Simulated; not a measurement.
# Sb2Be2Na2, PBE: a self-consistent calculation at fixed positions

Program: an electronic-structure code (development build), plane waves with its own PAW datasets. The cell is strained, with displaced atoms. It was generated, and needn't be a real material.

## Input

Lengths are in Å, energies in eV and positions fractional. Keys for the starting density, mixing and convergence are left out.

```yaml
crystal:
  lattice:
    - [4.142737, -0.026318, 0.014257]
    - [-2.09416, 3.578619, -0.040748]
    - [0.032064, -0.087308, 9.166871]
  atoms:
    - { symbol: Sb, position: [0.37159, 0.630071, 0.268759] }
    - { symbol: Sb, position: [0.650819, 0.282311, 0.732052] }
    - { symbol: Be, position: [0.315666, 0.631261, 0.765637] }
    - { symbol: Be, position: [0.616224, 0.25994, 0.27407] }
    - { symbol: Na, position: [0.013165, 0.043617, 0.017833] }
    - { symbol: Na, position: [0.068454, 0.074612, 0.475096] }
kpoints:
  mp_grid: { grid: [5, 5, 2], shift: [0.0, 0.0, 0.0] }
magnetization:
  spin_polarized: false
scf:
  occupations: { method: fermi_dirac }
  lower_state_search: "off"
hamiltonian:
  pseudopotentials: { kind: paw }
  xc: pbe
basis:
  ecutwfc: 420
```

## Result

- Free energy: -16127.5200 eV per cell, -2687.9200 eV per atom (its zero depends on the PAW datasets)
- Energy extrapolated to zero smearing: -16127.5109 eV per cell
- Valence electrons: 52
- k-points at the start of the run: 26
- Spin: not polarised

Electrons near each atom are the smooth valence density's integral over a sphere (radii in Å: Sb 1.40, Be 1.31, Na 1.40). The spheres may overlap, only waves up to 11 Å⁻¹ are summed, and the values aren't ionic charges.

| Atom | Electrons |
|---|---|
| Sb 1 | 13.40 |
| Sb 2 | 13.29 |
| Be 3 | 1.84 |
| Be 4 | 1.97 |
| Na 5 | 8.22 |
| Na 6 | 8.36 |

Long-wave Fourier components of the smooth valence density, as the integral over the cell of the density times exp(-iG·r), in electrons:

| h k l | d, Å | Re | Im |
|---|---|---|---|
| 0 0 1 | 9.165 | -3.29 | -2.22 |
| 0 0 2 | 4.583 | -10.5 | 1.36 |
| 1 -1 0 | 3.602 | 5.73 | 4.46 |
| 0 1 0 | 3.565 | 3.49 | -7.91 |
| 1 0 0 | 3.562 | -0.44 | -2.82 |
| 1 -1 1 | 3.370 | 16.6 | -6.92 |
| 0 1 -1 | 3.344 | -13.1 | -0.93 |
| 1 -1 -1 | 3.335 | -15.0 | 8.56 |
| 1 0 -1 | 3.324 | 16.3 | 2.57 |
| 1 0 1 | 3.316 | -12.0 | 1.64 |
| 0 1 1 | 3.301 | 15.9 | 4.13 |
| 0 0 3 | 3.055 | 6.55 | -5.34 |
| 1 -1 2 | 2.853 | 15.8 | 0.84 |
| 0 1 -2 | 2.840 | 21.9 | -1.70 |

This state isn't known to be the ground state.
